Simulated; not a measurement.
# Lu4Si4Mn4, r2SCAN: a self-consistent calculation at fixed positions

Program: an electronic-structure code (development build), plane waves with its own PAW datasets. The cell is strained, with displaced atoms. It was generated, and needn't be a real material.

## Input

Lengths are in Å, energies in eV and positions fractional. Keys for the starting density, mixing and convergence are left out.

```yaml
crystal:
  lattice:
    - [6.5717, -0.04227, -0.071124]
    - [-0.024556, 3.937204, -0.007873]
    - [-0.081751, -0.015576, 7.760057]
  atoms:
    - { symbol: Lu, position: [0.001819, 0.23575, 0.678314] }
    - { symbol: Lu, position: [0.486975, 0.678279, 0.126201] }
    - { symbol: Lu, position: [0.52157, 0.159472, 0.831491] }
    - { symbol: Lu, position: [0.998685, 0.801528, 0.321829] }
    - { symbol: Si, position: [0.307541, 0.236598, 0.393078] }
    - { symbol: Si, position: [0.166316, 0.757068, 0.858278] }
    - { symbol: Si, position: [0.763843, 0.287959, 0.086286] }
    - { symbol: Si, position: [0.711443, 0.720871, 0.60688] }
    - { symbol: Mn, position: [0.12446, 0.222014, 0.065998] }
    - { symbol: Mn, position: [0.345302, 0.82298, 0.50839] }
    - { symbol: Mn, position: [0.64248, 0.287532, 0.410673] }
    - { symbol: Mn, position: [0.861091, 0.750268, 0.958518] }
kpoints:
  mp_grid: { grid: [3, 5, 3], shift: [0.5, 0.5, 0.0] }
magnetization:
  spin_polarized: false
scf:
  occupations: { method: gaussian, width: 0.0494 }
  lower_state_search: "off"
hamiltonian:
  pseudopotentials: { kind: paw }
  xc: r2scan
basis:
  ecutwfc: 500
```

## Result

- Free energy: -77145.4909 eV per cell, -6428.7909 eV per atom (its zero depends on the PAW datasets)
- Energy extrapolated to zero smearing: -77145.4838 eV per cell
- Valence electrons: 176
- k-points at the start of the run: 23
- Spin: not polarised

Electrons near each atom are the smooth valence density's integral over a sphere (radii in Å: Lu 1.40, Si 1.40, Mn 1.40). The spheres may overlap, only waves up to 11 Å⁻¹ are summed, and the values aren't ionic charges.

| Atom | Electrons |
|---|---|
| Lu 1 | 23.07 |
| Lu 2 | 23.15 |
| Lu 3 | 23.07 |
| Lu 4 | 23.05 |
| Si 5 | 4.55 |
| Si 6 | 3.79 |
| Si 7 | 4.07 |
| Si 8 | 3.56 |
| Mn 9 | 14.65 |
| Mn 10 | 15.07 |
| Mn 11 | 14.72 |
| Mn 12 | 15.10 |

Long-wave Fourier components of the smooth valence density, as the integral over the cell of the density times exp(-iG·r), in electrons:

| h k l | d, Å | Re | Im |
|---|---|---|---|
| 0 0 1 | 7.759 | 7.72 | -4.24 |
| 1 0 0 | 6.570 | 2.52 | 1.89 |
| 1 0 -1 | 5.068 | -7.29 | 4.22 |
| 1 0 1 | 4.962 | -14.6 | 4.67 |
| 0 1 0 | 3.937 | 14.2 | -0.48 |
| 0 0 2 | 3.879 | 2.31 | 4.04 |
| 0 1 -1 | 3.517 | -45.8 | -7.63 |
| 0 1 1 | 3.505 | 35.1 | 15.7 |
| 1 -1 0 | 3.396 | 2.52 | -5.90 |
| 1 0 -2 | 3.372 | 6.25 | 1.10 |
| 1 1 0 | 3.358 | 9.41 | -7.09 |
| 1 0 2 | 3.310 | -28.3 | -8.15 |
| 2 0 0 | 3.285 | 58.8 | -3.35 |
| 1 -1 -1 | 3.120 | 31.9 | 25.8 |

This state isn't known to be the ground state. Spin polarisation was switched off, and a magnetic state may lie much lower.
